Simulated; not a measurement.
# Hf3Co3, PBE: a self-consistent calculation at fixed positions

Program: an electronic-structure code (development build), plane waves with its own PAW datasets. The cell is a slab in vacuum. It was generated, and needn't be a real material.

## Input

Lengths are in Å, energies in eV and positions fractional. Keys for the starting density, mixing and convergence are left out.

```yaml
crystal:
  lattice:
    - [3.261661, 0.0, 0.0]
    - [0.006347, 3.259311, 0.0]
    - [0.0, 0.0, 20.393451]
  atoms:
    - { symbol: Hf, position: [0.541121, 0.548095, 0.027251] }
    - { symbol: Hf, position: [0.455833, 0.468691, 0.197675] }
    - { symbol: Hf, position: [0.570531, 0.437254, 0.353634] }
    - { symbol: Co, position: [0.985858, 0.990347, 0.111452] }
    - { symbol: Co, position: [0.956004, 0.999557, 0.280694] }
    - { symbol: Co, position: [0.111141, 0.991828, 0.435832] }
kpoints:
  mp_grid: { grid: [6, 6, 1], shift: [0.5, 0.0, 0.0] }
magnetization:
  spin_polarized: false
scf:
  occupations: { method: gaussian, width: 0.0134 }
  lower_state_search: "off"
hamiltonian:
  pseudopotentials: { kind: paw }
  xc: pbe
basis:
  ecutwfc: 420
```

## Result

- Free energy: -62539.9695 eV per cell, -10423.3283 eV per atom (its zero depends on the PAW datasets)
- Energy extrapolated to zero smearing: -62539.9687 eV per cell
- Valence electrons: 129
- k-points at the start of the run: 18
- Spin: not polarised

Electrons near each atom are the smooth valence density's integral over a sphere (radii in Å: Hf 1.40, Co 1.39). The spheres may overlap, only waves up to 11 Å⁻¹ are summed, and the values aren't ionic charges.

| Atom | Electrons |
|---|---|
| Hf 1 | 23.75 |
| Hf 2 | 23.83 |
| Hf 3 | 24.01 |
| Co 4 | 16.53 |
| Co 5 | 16.77 |
| Co 6 | 16.22 |

Long-wave Fourier components of the smooth valence density, as its integral over the cell times exp(-iG·r), in electrons:

| h k l | d, Å | Re | Im |
|---|---|---|---|
| 0 0 1 | 20.393 | 12.2 | -83.3 |
| 0 0 2 | 10.197 | -3.99 | 2.28 |
| 0 0 3 | 6.798 | 17.9 | -22.8 |
| 0 0 4 | 5.098 | -0.54 | -4.53 |
| 0 0 5 | 4.079 | 17.1 | -9.76 |
| 0 0 6 | 3.399 | 8.28 | -13.6 |
| 1 0 0 | 3.262 | -15.8 | 3.89 |
| 0 1 0 | 3.259 | -12.7 | -3.75 |
| 1 0 1 | 3.221 | -11.1 | 13.9 |
| 1 0 -1 | 3.221 | -17.7 | -1.78 |
| 0 1 1 | 3.219 | -24.1 | 15.1 |
| 0 1 -1 | 3.219 | -9.72 | 1.64 |
| 1 0 2 | 3.107 | -3.82 | -2.78 |
| 1 0 -2 | 3.107 | 2.15 | -2.61 |

This state isn't known to be the ground state.
